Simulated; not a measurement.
# Bi4Ce2Au2, PBE: a self-consistent calculation at fixed positions

Program: an electronic-structure code (development build), plane waves with its own PAW datasets. The cell is strained, with displaced atoms. It was generated, and needn't be a real material.

## Input

Lengths are in Å, energies in eV and positions fractional. Keys for the starting density, mixing and convergence are left out.

```yaml
crystal:
  lattice:
    - [4.576411, -0.028825, 0.009647]
    - [-0.028825, 4.638751, 0.002419]
    - [0.020715, 0.005193, 9.818396]
  atoms:
    - { symbol: Bi, position: [0.272355, 0.337157, 0.794641] }
    - { symbol: Bi, position: [0.767229, 0.698319, 0.179141] }
    - { symbol: Ce, position: [0.739689, 0.761885, 0.78229] }
    - { symbol: Ce, position: [0.253108, 0.267868, 0.232377] }
    - { symbol: Bi, position: [0.733427, 0.201397, 0.49438] }
    - { symbol: Bi, position: [0.265324, 0.734991, 0.49562] }
    - { symbol: Au, position: [0.728925, 0.249537, 0.964141] }
    - { symbol: Au, position: [0.299049, 0.725188, 0.988697] }
kpoints:
  mp_grid: { grid: [4, 4, 2], shift: [0.0, 0.5, 0.0] }
magnetization:
  spin_polarized: false
scf:
  occupations: { method: fermi_dirac }
  lower_state_search: "off"
hamiltonian:
  pseudopotentials: { kind: paw }
  xc: pbe
basis:
  ecutwfc: 420
```

## Result

- Free energy: -89038.8550 eV per cell, -11129.8569 eV per atom (its zero depends on the PAW datasets)
- Energy extrapolated to zero smearing: -89038.6485 eV per cell
- Valence electrons: 122
- k-points at the start of the run: 16
- Spin: not polarised

Electrons near each atom are the smooth valence density's integral over a sphere (radii in Å: Bi 1.40, Ce 1.40, Au 1.40). The spheres may overlap, only waves up to 11 Å⁻¹ are summed, and the values aren't ionic charges.

| Atom | Electrons |
|---|---|
| Bi 1 | 13.07 |
| Bi 2 | 12.97 |
| Ce 3 | 9.47 |
| Ce 4 | 9.35 |
| Bi 5 | 12.88 |
| Bi 6 | 12.88 |
| Au 7 | 17.97 |
| Au 8 | 18.00 |

Long-wave Fourier components of the smooth valence density, as its integral over the cell times exp(-iG·r), in electrons:

| h k l | d, Å | Re | Im |
|---|---|---|---|
| 0 0 1 | 9.818 | 21.0 | 5.11 |
| 0 0 2 | 4.909 | 20.3 | 9.16 |
| 0 1 0 | 4.638 | -9.70 | 1.38 |
| 1 0 0 | 4.576 | -9.87 | 0.65 |
| 0 1 1 | 4.196 | -1.40 | 1.06 |
| 0 1 -1 | 4.192 | -13.3 | 3.33 |
| 1 0 1 | 4.154 | -0.86 | -0.93 |
| 1 0 -1 | 4.141 | -7.60 | 5.93 |
| 0 1 2 | 3.373 | 17.0 | 2.68 |
| 0 1 -2 | 3.370 | -5.26 | 2.86 |
| 1 0 2 | 3.354 | -2.05 | -1.46 |
| 1 0 -2 | 3.340 | -10.4 | 4.42 |
| 1 -1 0 | 3.278 | -14.6 | 8.44 |
| 0 0 3 | 3.273 | -14.6 | 5.88 |

This state isn't known to be the ground state.
